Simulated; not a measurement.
# KO2Cr, a composed functional: a self-consistent calculation at fixed positions

Program: an electronic-structure code (development build), plane waves with its own PAW datasets. The cell is strained, with displaced atoms. It was generated, and needn't be a real material.

## Input

Lengths are in Å, energies in eV and positions fractional. Keys for the starting density, mixing and convergence are left out.

```yaml
crystal:
  lattice:
    - [3.092858, -0.046048, -0.058305]
    - [-1.586308, 2.76828, 0.03012]
    - [-1.673949, 0.940299, 6.048444]
  atoms:
    - { symbol: K, position: [0.024289, 0.894057, 0.988705] }
    - { symbol: O, position: [0.108517, 0.668797, 0.646437] }
    - { symbol: O, position: [0.677161, 0.18062, 0.29639] }
    - { symbol: Cr, position: [0.490422, 0.443134, 0.527945], spin: 3.0 }
kpoints:
  mp_grid: { grid: [7, 7, 3], shift: [0, 0, 0] }
magnetization:
  spin_polarized: true
scf:
  occupations: { method: fermi_dirac }
hamiltonian:
  pseudopotentials: { kind: paw }
  xc:
    exchange: pbe
    correlation: pbe
    exx: { coeff: 0.261, omega: 0.211 }
basis:
  ecutwfc: 420
```

## Result

- Free energy: -6050.6854 eV per cell, -1512.6714 eV per atom (its zero depends on the PAW datasets)
- Energy extrapolated to zero smearing: -6050.6854 eV per cell
- Valence electrons: 35
- k-points at the start of the run: 74
- Spin: collinear
- Total spin moment of the cell: about 3.0 μB

Electrons near each atom are the smooth valence density's integral over a sphere (radii in Å: K 1.40, O 0.95, Cr 1.40). The spheres may overlap, only waves up to 11 Å⁻¹ are summed, and the values aren't ionic charges. The spin moments are the program's own, from other spheres that don't overlap.

| Atom | Electrons | Spin moment, μB |
|---|---|---|
| K 1 | 8.00 | 0.00 |
| O 2 | 5.89 | 0.04 |
| O 3 | 5.63 | -0.05 |
| Cr 4 | 14.01 | 2.16 |

Long-wave Fourier components of the smooth valence density, as its integral over the cell times exp(-iG·r), in electrons:

| h k l | d, Å | Re | Im |
|---|---|---|---|
| 0 0 1 | 6.016 | -9.75 | 1.62 |
| 0 0 2 | 3.008 | 8.52 | -4.33 |
| 0 1 0 | 2.713 | -4.80 | -0.32 |
| 1 -1 -1 | 2.710 | -3.25 | -2.44 |
| 0 1 1 | 2.626 | 5.84 | 0.09 |
| 1 0 0 | 2.619 | -2.62 | -0.11 |
| 1 -1 0 | 2.587 | 3.12 | -7.24 |
| 1 0 -1 | 2.574 | 5.41 | -2.75 |
| 1 -1 -2 | 2.369 | 15.4 | -3.66 |
| 0 1 -1 | 2.345 | 16.3 | 8.03 |
| 1 0 1 | 2.259 | 14.6 | 3.06 |
| 0 1 2 | 2.184 | -1.09 | 6.64 |
| 1 0 -2 | 2.175 | 0.82 | -2.49 |
| 1 -1 1 | 2.142 | -0.13 | 2.47 |

This state isn't known to be the ground state.
